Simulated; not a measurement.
# Fe2Zn2P2F2, PBE with spin-orbit coupling: a self-consistent calculation at fixed positions

Program: an electronic-structure code (development build), plane waves with its own PAW datasets. The cell is a known structure type with other elements put in, at an estimated volume. It was generated, and needn't be a real material.

## Input

Lengths are in Å, energies in eV and positions fractional. Keys for the starting density, mixing and convergence are left out.

```yaml
crystal:
  lattice:
    - [3.606995, 0.0, 0.0]
    - [0.0, 3.606995, 0.0]
    - [0.0, 0.0, 8.207439]
  atoms:
    - { symbol: Fe, position: [0.25, 0.25, 0.33177], spin: 4, spin_axis: [0.0, 0.0, 1.0] }
    - { symbol: Fe, position: [0.75, 0.75, 0.66823], spin: -4, spin_axis: [0.0, 0.0, 1.0] }
    - { symbol: Zn, position: [0.25, 0.75, 0.0] }
    - { symbol: Zn, position: [0.75, 0.25, 0.0] }
    - { symbol: P, position: [0.75, 0.75, 0.1491] }
    - { symbol: P, position: [0.25, 0.25, 0.8509] }
    - { symbol: F, position: [0.25, 0.75, 0.5] }
    - { symbol: F, position: [0.75, 0.25, 0.5] }
kpoints:
  mp_grid: { grid: [5, 5, 3], shift: [0.5, 0.5, 0.0] }
magnetization:
  noncollinear: true
  spin_orbit: true
scf:
  occupations: { method: fermi_dirac }
hamiltonian:
  pseudopotentials: { kind: paw_fr }
  xc: pbe
basis:
  ecutwfc: 420
```

## Result

- Free energy: -18722.9857 eV per cell, -2340.3732 eV per atom (its zero depends on the PAW datasets)
- Energy extrapolated to zero smearing: -18722.9065 eV per cell
- Valence electrons: 80
- k-points at the start of the run: 13
- Spin: spinor wavefunctions
- Total spin moment of the cell: about (0.0, 0.0, 0.0) μB

Electrons near each atom are the smooth valence density's integral over a sphere (radii in Å: Fe 1.40, Zn 1.40, P 1.39, F 0.96). The spheres may overlap, only waves up to 11 Å⁻¹ are summed, and the values aren't ionic charges. The spin moments are the program's own, under a smooth weight round each atom that overlaps its neighbours', so an atom can show some of a neighbour's spin and they needn't add up to the total.

| Atom | Electrons | Spin moment (x, y, z), μB |
|---|---|---|
| Fe 1 | 14.86 | 0.00, 0.00, 3.26 |
| Fe 2 | 14.86 | 0.00, 0.00, -3.26 |
| Zn 3 | 12.45 | 0.00, 0.00, 0.00 |
| Zn 4 | 12.45 | 0.00, 0.00, 0.00 |
| P 5 | 5.17 | 0.00, 0.00, 0.07 |
| P 6 | 5.17 | 0.00, 0.00, -0.07 |
| F 7 | 6.69 | 0.00, 0.00, 0.00 |
| F 8 | 6.69 | 0.00, 0.00, 0.00 |

Long-wave Fourier components of the smooth valence density, as its integral over the cell times exp(-iG·r), in electrons:

| h k l | d, Å | Re | Im |
|---|---|---|---|
| 0 0 1 | 8.207 | -0.62 | 0.00 |
| 0 0 2 | 4.104 | 16.5 | 0.00 |
| 0 1 1 | 3.302 | -17.1 | 0.00 |
| 0 1 -1 | 3.302 | 17.1 | 0.00 |
| 1 0 1 | 3.302 | -17.1 | 0.00 |
| 1 0 -1 | 3.302 | 17.1 | 0.00 |
| 0 0 3 | 2.736 | 24.2 | 0.00 |
| 0 1 2 | 2.709 | 20.9 | 0.00 |
| 0 1 -2 | 2.709 | -20.9 | 0.00 |
| 1 0 2 | 2.709 | 20.9 | 0.00 |
| 1 0 -2 | 2.709 | -20.9 | 0.00 |
| 1 1 0 | 2.550 | 2.16 | 0.00 |
| 1 -1 0 | 2.550 | -2.16 | 0.00 |
| 1 1 1 | 2.436 | 13.8 | 0.00 |

This state isn't known to be the ground state.
